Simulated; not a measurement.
# Cd2Ta4Se8, a composed functional: a self-consistent calculation at fixed positions

Program: an electronic-structure code (development build), plane waves with its own PAW datasets. The cell is a known structure type with other elements put in, at an estimated volume. It was generated, and needn't be a real material.

## Input

Lengths are in Å, energies in eV and positions fractional. Keys for the starting density, mixing and convergence are left out.

```yaml
crystal:
  lattice:
    - [0.0, 5.444001, 5.444001]
    - [5.444001, 0.0, 5.444001]
    - [5.444001, 5.444001, 0.0]
  atoms:
    - { symbol: Cd, position: [0.0, 0.0, 0.0] }
    - { symbol: Cd, position: [0.25, 0.25, 0.25] }
    - { symbol: Ta, position: [0.625, 0.625, 0.625] }
    - { symbol: Ta, position: [0.125, 0.625, 0.625] }
    - { symbol: Ta, position: [0.625, 0.625, 0.125] }
    - { symbol: Ta, position: [0.625, 0.125, 0.625] }
    - { symbol: Se, position: [0.3894, 0.3894, 0.3894] }
    - { symbol: Se, position: [0.4182, 0.8606, 0.8606] }
    - { symbol: Se, position: [0.3894, 0.3894, 0.8318] }
    - { symbol: Se, position: [0.8606, 0.4182, 0.8606] }
    - { symbol: Se, position: [0.8318, 0.3894, 0.3894] }
    - { symbol: Se, position: [0.8606, 0.8606, 0.8606] }
    - { symbol: Se, position: [0.3894, 0.8318, 0.3894] }
    - { symbol: Se, position: [0.8606, 0.8606, 0.4182] }
kpoints:
  mp_grid: { grid: [3, 3, 3], shift: [0.0, 0.0, 0.0] }
magnetization:
  spin_polarized: false
scf:
  occupations: { method: fermi_dirac }
  lower_state_search: "off"
hamiltonian:
  pseudopotentials: { kind: paw }
  xc: { exchange: { b88: 0.54, rpbe: 0.46 }, correlation: lyp }
basis:
  ecutwfc: 420
```

## Result

- Free energy: -100138.5511 eV per cell, -7152.7536 eV per atom (its zero depends on the PAW datasets)
- Energy extrapolated to zero smearing: -100138.3557 eV per cell
- Valence electrons: 220
- k-points at the start of the run: 4
- Spin: not polarised

Electrons near each atom are the smooth valence density's integral over a sphere (radii in Å: Cd 1.40, Ta 1.40, Se 1.40). The spheres may overlap, only waves up to 11 Å⁻¹ are summed, and the values aren't ionic charges.

| Atom | Electrons |
|---|---|
| Cd 1 | 18.79 |
| Cd 2 | 18.79 |
| Ta 3 | 11.31 |
| Ta 4 | 11.31 |
| Ta 5 | 11.31 |
| Ta 6 | 11.31 |
| Se 7 | 15.36 |
| Se 8 | 15.36 |
| Se 9 | 15.36 |
| Se 10 | 15.36 |
| Se 11 | 15.36 |
| Se 12 | 15.36 |
| Se 13 | 15.36 |
| Se 14 | 15.36 |

Long-wave Fourier components of the smooth valence density, as its integral over the cell times exp(-iG·r), in electrons:

| h k l | d, Å | Re | Im |
|---|---|---|---|
| 0 0 1 | 6.286 | -8.40 | 8.40 |
| 0 1 0 | 6.286 | -8.40 | 8.40 |
| 1 0 0 | 6.286 | -8.40 | 8.40 |
| 1 1 1 | 6.286 | -8.40 | -8.40 |
| 0 1 -1 | 3.849 | 34.0 | 0.00 |
| 1 0 -1 | 3.849 | 34.0 | 0.00 |
| 1 1 2 | 3.849 | 34.0 | 0.00 |
| 1 -1 0 | 3.849 | 34.0 | 0.00 |
| 1 2 1 | 3.849 | 34.0 | 0.00 |
| 2 1 1 | 3.849 | 34.0 | 0.00 |
| 0 1 2 | 3.283 | 21.4 | 21.4 |
| 0 2 1 | 3.283 | 21.4 | 21.4 |
| 1 0 2 | 3.283 | 21.4 | 21.4 |
| 1 1 -1 | 3.283 | 21.4 | -21.4 |

This state isn't known to be the ground state.
